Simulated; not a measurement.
# Mn4Ga2O8, PBE +U: a self-consistent calculation at fixed positions

Program: an electronic-structure code (development build), plane waves with its own PAW datasets. The cell is a known structure type with other elements put in, at an estimated volume. It was generated, and needn't be a real material.

## Input

Lengths are in Å, energies in eV and positions fractional. Keys for the starting density, mixing and convergence are left out.

```yaml
crystal:
  lattice:
    - [0.0, 4.22166277, 4.22166277]
    - [4.22166277, 0.0, 4.22166277]
    - [4.22166277, 4.22166277, 0.0]
  atoms:
    - { symbol: Mn, position: [0.5, 0.5, 0.5], spin: 4.5 }
    - { symbol: Mn, position: [0.0, 0.5, 0.5], spin: -4.5 }
    - { symbol: Mn, position: [0.5, 0.5, 0.0], spin: 4.5 }
    - { symbol: Mn, position: [0.5, 0.0, 0.5], spin: -4.5 }
    - { symbol: Ga, position: [0.125, 0.125, 0.125] }
    - { symbol: Ga, position: [0.875, 0.875, 0.875] }
    - { symbol: O, position: [0.2409, 0.2409, 0.2409] }
    - { symbol: O, position: [0.2227, 0.7591, 0.7591] }
    - { symbol: O, position: [0.2409, 0.2409, 0.7773] }
    - { symbol: O, position: [0.7591, 0.2227, 0.7591] }
    - { symbol: O, position: [0.7773, 0.2409, 0.2409] }
    - { symbol: O, position: [0.7591, 0.7591, 0.7591] }
    - { symbol: O, position: [0.2409, 0.7773, 0.2409] }
    - { symbol: O, position: [0.7591, 0.7591, 0.2227] }
kpoints:
  mp_grid: { grid: [4, 4, 4], shift: [0.0, 0.0, 0.0] }
magnetization:
  spin_polarized: true
scf:
  occupations: { method: fermi_dirac }
hamiltonian:
  pseudopotentials: { kind: paw }
  xc: pbe
  hubbard:
    projectors: all-electron-ortho-atomic
    sites: [{ species: Mn, l: d, u_eff: 1.22 }]
basis:
  ecutwfc: 420
```

## Result

- Free energy: -27697.2690 eV per cell, -1978.3764 eV per atom (its zero depends on the PAW datasets)
- Energy extrapolated to zero smearing: -27697.1279 eV per cell
- Valence electrons: 134
- k-points at the start of the run: 18
- Spin: collinear
- Total spin moment of the cell: about 0.0 μB

Electrons near each atom are the smooth valence density's integral over a sphere (radii in Å: Mn 1.40, Ga 1.40, O 0.95). The spheres may overlap, only waves up to 11 Å⁻¹ are summed, and the values aren't ionic charges. The spin moments are the program's own, from other spheres that don't overlap.

| Atom | Electrons | Spin moment, μB |
|---|---|---|
| Mn 1 | 14.13 | 3.89 |
| Mn 2 | 14.13 | -3.89 |
| Mn 3 | 14.13 | 3.89 |
| Mn 4 | 14.13 | -3.89 |
| Ga 5 | 15.06 | 0.00 |
| Ga 6 | 15.06 | 0.00 |
| O 7 | 5.78 | -0.01 |
| O 8 | 5.78 | 0.01 |
| O 9 | 5.78 | -0.01 |
| O 10 | 5.78 | 0.01 |
| O 11 | 5.78 | 0.01 |
| O 12 | 5.78 | -0.01 |
| O 13 | 5.78 | 0.01 |
| O 14 | 5.78 | -0.01 |

Long-wave Fourier components of the smooth valence density, as its integral over the cell times exp(-iG·r), in electrons:

| h k l | d, Å | Re | Im |
|---|---|---|---|
| 0 0 1 | 4.875 | -6.05 | 0.00 |
| 0 1 0 | 4.875 | -6.05 | 0.00 |
| 1 0 0 | 4.875 | -6.05 | 0.00 |
| 1 1 1 | 4.875 | 6.05 | 0.00 |
| 0 1 -1 | 2.985 | 18.3 | 0.00 |
| 1 0 -1 | 2.985 | 18.3 | 0.00 |
| 1 1 2 | 2.985 | -18.3 | 0.00 |
| 1 2 1 | 2.985 | -18.3 | 0.00 |
| 1 -1 0 | 2.985 | 18.3 | 0.00 |
| 2 1 1 | 2.985 | -18.3 | 0.00 |
| 0 1 2 | 2.546 | -31.1 | 0.00 |
| 0 2 1 | 2.546 | -31.1 | 0.00 |
| 1 0 2 | 2.546 | -31.1 | 0.00 |
| 1 1 -1 | 2.546 | 31.1 | 0.00 |

This state isn't known to be the ground state.
